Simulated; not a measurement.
# Sn4O12Ba4, PBE +U: a self-consistent calculation at fixed positions

Program: an electronic-structure code (development build), plane waves with its own PAW datasets. The cell is a crystal's, with a point defect. It was generated, and needn't be a real material.

## Input

Lengths are in Å, energies in eV and positions fractional. Keys for the starting density, mixing and convergence are left out.

```yaml
crystal:
  lattice:
    - [4.17339, 4.17339, 0.0]
    - [-4.17339, 4.17339, 0.0]
    - [0.0, 0.0, 8.34678]
  atoms:
    - { symbol: Sn, position: [0.0, 0.0, 0.0] }
    - { symbol: Sn, position: [0.0, 0.0, 0.5] }
    - { symbol: Sn, position: [0.5, 0.5, 0.01521726] }
    - { symbol: Sn, position: [0.5, 0.5, 0.48478274] }
    - { symbol: O, position: [0.25, 0.75, 0.0] }
    - { symbol: O, position: [0.25, 0.75, 0.5] }
    - { symbol: O, position: [0.75, 0.25, 0.0] }
    - { symbol: O, position: [0.75, 0.25, 0.5] }
    - { symbol: O, position: [0.25, 0.25, 0.0] }
    - { symbol: O, position: [0.25, 0.25, 0.5] }
    - { symbol: O, position: [0.75, 0.75, 0.0] }
    - { symbol: O, position: [0.75, 0.75, 0.5] }
    - { symbol: O, position: [0.0, 0.0, 0.25] }
    - { symbol: O, position: [0.0, 0.0, 0.75] }
    - { symbol: O, position: [0.5, 0.5, 0.25] }
    - { symbol: O, position: [0.5, 0.5, 0.75] }
    - { symbol: Ba, position: [0.5, 0.0, 0.25] }
    - { symbol: Ba, position: [0.5, 0.0, 0.75] }
    - { symbol: Ba, position: [0.0, 0.5, 0.25] }
    - { symbol: Ba, position: [0.0, 0.5, 0.75] }
kpoints:
  mp_grid: { grid: [3, 3, 2], shift: [0.0, 0.0, 0.5] }
magnetization:
  spin_polarized: true
  initial_magnetization: 1.0
scf:
  occupations: { method: gaussian, width: 0.0949 }
hamiltonian:
  pseudopotentials: { kind: paw }
  xc: pbe
  hubbard:
    projectors: all-electron-ortho-atomic
    sites: [{ species: O, l: p, u_eff: 7.62 }]
basis:
  ecutwfc: 420
total_charge: 1
```

## Result

- Free energy: -54698.9554 eV per cell, -2734.9478 eV per atom (its zero depends on the PAW datasets)
- Energy extrapolated to zero smearing: -54698.9554 eV per cell
- Valence electrons: 167
- k-points at the start of the run: 9 (the crystal's symmetry wasn't imposed)
- Spin: collinear
- Total spin moment of the cell: about -1.0 μB

Electrons near each atom are the smooth valence density's integral over a sphere (radii in Å: Sn 1.40, O 0.95, Ba 1.40). The spheres may overlap, only waves up to 11 Å⁻¹ are summed, and the values aren't ionic charges. The spin moments are the program's own, from other spheres that don't overlap.

| Atom | Electrons | Spin moment, μB |
|---|---|---|
| Sn 1 | 12.44 | 0.00 |
| Sn 2 | 12.44 | 0.00 |
| Sn 3 | 12.51 | 0.00 |
| Sn 4 | 12.51 | 0.00 |
| O 5 | 5.78 | 0.00 |
| O 6 | 5.78 | 0.00 |
| O 7 | 5.78 | 0.00 |
| O 8 | 5.78 | 0.00 |
| O 9 | 5.78 | -0.01 |
| O 10 | 5.78 | -0.01 |
| O 11 | 5.78 | -0.01 |
| O 12 | 5.78 | -0.01 |
| O 13 | 5.78 | 0.00 |
| O 14 | 5.78 | 0.00 |
| O 15 | 5.89 | 0.00 |
| O 16 | 5.49 | -0.85 |
| Ba 17 | 7.33 | 0.00 |
| Ba 18 | 7.32 | -0.01 |
| Ba 19 | 7.33 | 0.00 |
| Ba 20 | 7.32 | -0.01 |

Long-wave Fourier components of the smooth valence density, as its integral over the cell times exp(-iG·r), in electrons:

| h k l | d, Å | Re | Im |
|---|---|---|---|
| 0 0 1 | 8.347 | 0.00 | -2.59 |
| 0 1 0 | 5.902 | 0.32 | 0.00 |
| 1 0 0 | 5.902 | 0.32 | 0.00 |
| 0 1 1 | 4.819 | 0.00 | 2.30 |
| 0 1 -1 | 4.819 | 0.00 | -2.30 |
| 1 0 1 | 4.819 | 0.00 | 2.30 |
| 1 0 -1 | 4.819 | 0.00 | -2.30 |
| 0 0 2 | 4.173 | 39.4 | 0.00 |
| 1 1 0 | 4.173 | 39.1 | 0.00 |
| 1 -1 0 | 4.173 | 38.9 | 0.00 |
| 1 1 1 | 3.733 | 0.00 | -1.95 |
| 1 1 -1 | 3.733 | 0.00 | 1.95 |
| 1 -1 1 | 3.733 | 0.00 | -2.10 |
| 1 -1 -1 | 3.733 | 0.00 | 2.10 |

This state isn't known to be the ground state.
